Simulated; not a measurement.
# Rb2O2Pt, PBEsol: a self-consistent calculation at fixed positions

Program: an electronic-structure code (development build), plane waves with its own PAW datasets. The cell is a known structure type with other elements put in, then strained and with its atoms displaced. It was generated, and needn't be a real material.

## Input

Lengths are in Å, energies in eV and positions fractional. Keys for the starting density, mixing and convergence are left out.

```yaml
crystal:
  lattice:
    - [-0.003179, 4.273366, -0.006667]
    - [4.264119, -0.003179, -0.001386]
    - [2.132656, 2.145612, -6.735485]
  atoms:
    - { symbol: Rb, position: [0.343091, 0.342268, 0.310364] }
    - { symbol: Rb, position: [0.652455, 0.653107, 0.699925] }
    - { symbol: O, position: [0.127677, 0.125639, 0.741308] }
    - { symbol: O, position: [0.871964, 0.871892, 0.25436] }
    - { symbol: Pt, position: [0.994085, 0.997666, 0.00262] }
kpoints:
  mp_grid: { grid: [5, 5, 3], shift: [0.0, 0.5, 0.5] }
magnetization:
  spin_polarized: false
scf:
  occupations: { method: gaussian, width: 0.069 }
  lower_state_search: "off"
hamiltonian:
  pseudopotentials: { kind: paw }
  xc: pbesol
basis:
  ecutwfc: 420
```

## Result

- Free energy: -19938.3292 eV per cell, -3987.6658 eV per atom (its zero depends on the PAW datasets)
- Energy extrapolated to zero smearing: -19938.3099 eV per cell
- Valence electrons: 48
- k-points at the start of the run: 38
- Spin: not polarised

Electrons near each atom are the smooth valence density's integral over a sphere (radii in Å: Rb 1.40, O 0.95, Pt 1.40). The spheres may overlap, only waves up to 11 Å⁻¹ are summed, and the values aren't ionic charges.

| Atom | Electrons |
|---|---|
| Rb 1 | 7.46 |
| Rb 2 | 7.46 |
| O 3 | 5.70 |
| O 4 | 5.78 |
| Pt 5 | 18.04 |

Long-wave Fourier components of the smooth valence density, as its integral over the cell times exp(-iG·r), in electrons:

| h k l | d, Å | Re | Im |
|---|---|---|---|
| 0 0 1 | 6.731 | 10.7 | -0.08 |
| 1 0 1 | 4.077 | 13.9 | 0.52 |
| 1 0 0 | 4.069 | 14.2 | 0.41 |
| 0 1 1 | 4.066 | 13.8 | 0.26 |
| 0 1 0 | 4.064 | 14.3 | 0.15 |
| 0 0 2 | 3.366 | -4.87 | -0.19 |
| 1 0 2 | 3.099 | 12.6 | -0.56 |
| 0 1 2 | 3.092 | 12.5 | -0.86 |
| 0 1 -1 | 3.090 | 12.6 | 0.77 |
| 1 0 -1 | 3.090 | 12.6 | 1.07 |
| 1 -1 0 | 3.021 | 28.1 | 0.18 |
| 1 1 1 | 3.016 | 28.0 | 0.55 |
| 1 -1 1 | 2.758 | 6.82 | 0.14 |
| 1 1 2 | 2.755 | 6.91 | 0.25 |

This state isn't known to be the ground state.
